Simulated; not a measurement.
# F6TiCo, PBEsol +U with spin-orbit coupling: a self-consistent calculation at fixed positions

Program: an electronic-structure code (development build), plane waves with its own PAW datasets. The cell is a known structure type with other elements put in, at an estimated volume. It was generated, and needn't be a real material.

## Input

Lengths are in Å, energies in eV and positions fractional. Keys for the starting density, mixing and convergence are left out.

```yaml
crystal:
  lattice:
    - [4.798896, 0.0, 0.0]
    - [-2.399448, 4.155966, 0.0]
    - [-2.399448, 1.385322, 4.531244]
  atoms:
    - { symbol: F, position: [0.25, 0.083, 0.751] }
    - { symbol: F, position: [0.917, 0.416, 0.751] }
    - { symbol: F, position: [0.584, 0.75, 0.751] }
    - { symbol: F, position: [0.75, 0.917, 0.249] }
    - { symbol: F, position: [0.083, 0.584, 0.249] }
    - { symbol: F, position: [0.416, 0.25, 0.249] }
    - { symbol: Ti, position: [0.5, 0.5, 0.5], spin: 1, spin_axis: [-0.45177, 0.26083, 0.85315] }
    - { symbol: Co, position: [0.0, 0.0, 0.0], spin: -3, spin_axis: [-0.45177, 0.26083, 0.85315] }
kpoints:
  mp_grid: { grid: [5, 5, 4], shift: [0.0, 0.0, 0.5] }
magnetization:
  noncollinear: true
  spin_orbit: true
scf:
  occupations: { method: methfessel_paxton, width: 0.1615 }
hamiltonian:
  pseudopotentials: { kind: paw_fr }
  xc: pbesol
  hubbard:
    projectors: all-electron-ortho-atomic
    sites:
      - { species: Co, l: d, u_eff: 1.58 }
      - { species: Ti, l: d, u_eff: 2.0 }
basis:
  ecutwfc: 420
```

## Result

- Free energy: -12372.5000 eV per cell, -1546.5625 eV per atom (its zero depends on the PAW datasets)
- Energy extrapolated to zero smearing: -12372.5000 eV per cell
- Valence electrons: 71
- k-points at the start of the run: 50
- Spin: spinor wavefunctions
- Total spin moment of the cell: about (2.5, -1.7, 0.0) μB

Electrons near each atom are the smooth valence density's integral over a sphere (radii in Å: F 0.96, Ti 1.40, Co 1.39). The spheres may overlap, only waves up to 11 Å⁻¹ are summed, and the values aren't ionic charges. The spin moments are the program's own, under a smooth weight round each atom that overlaps its neighbours', so an atom can show some of a neighbour's spin and they needn't add up to the total.

| Atom | Electrons | Spin moment (x, y, z), μB |
|---|---|---|
| F 1 | 6.71 | 0.12, -0.08, 0.00 |
| F 2 | 6.71 | 0.12, -0.08, 0.00 |
| F 3 | 6.71 | 0.12, -0.08, 0.00 |
| F 4 | 6.71 | 0.12, -0.08, 0.00 |
| F 5 | 6.71 | 0.12, -0.08, 0.00 |
| F 6 | 6.71 | 0.12, -0.08, 0.00 |
| Ti 7 | 11.47 | 0.05, -0.03, 0.00 |
| Co 8 | 16.98 | 2.13, -1.45, -0.02 |

Eigenvalues of the Hubbard occupation matrices (spin and orbital together):

- Ti 7 3d: 0.14 0.14 0.16 0.16 0.17 0.17 0.25 0.25 0.26 0.26
- Co 8 3d: 0.06 0.13 0.13 0.98 0.98 0.98 0.98 0.99 0.99 1.00

Long-wave Fourier components of the smooth valence density, as its integral over the cell times exp(-iG·r), in electrons:

| h k l | d, Å | Re | Im |
|---|---|---|---|
| 0 0 1 | 4.531 | 5.70 | 0.00 |
| 0 1 0 | 3.974 | 5.48 | 0.00 |
| 1 0 0 | 3.974 | 5.48 | 0.00 |
| 1 -1 -1 | 3.974 | 5.48 | 0.00 |
| 0 1 1 | 3.546 | 21.1 | 0.00 |
| 1 0 -1 | 3.546 | 21.1 | 0.00 |
| 1 -1 0 | 3.546 | 21.1 | 0.00 |
| 0 1 -1 | 2.631 | 17.9 | 0.00 |
| 1 0 1 | 2.631 | 17.9 | 0.00 |
| 1 -1 -2 | 2.631 | 17.9 | 0.00 |
| 1 1 0 | 2.399 | 2.64 | 0.00 |
| 1 -2 -1 | 2.399 | 2.64 | 0.00 |
| 2 -1 -1 | 2.399 | 2.64 | 0.00 |
| 0 1 2 | 2.275 | 5.12 | 0.00 |

This state isn't known to be the ground state.
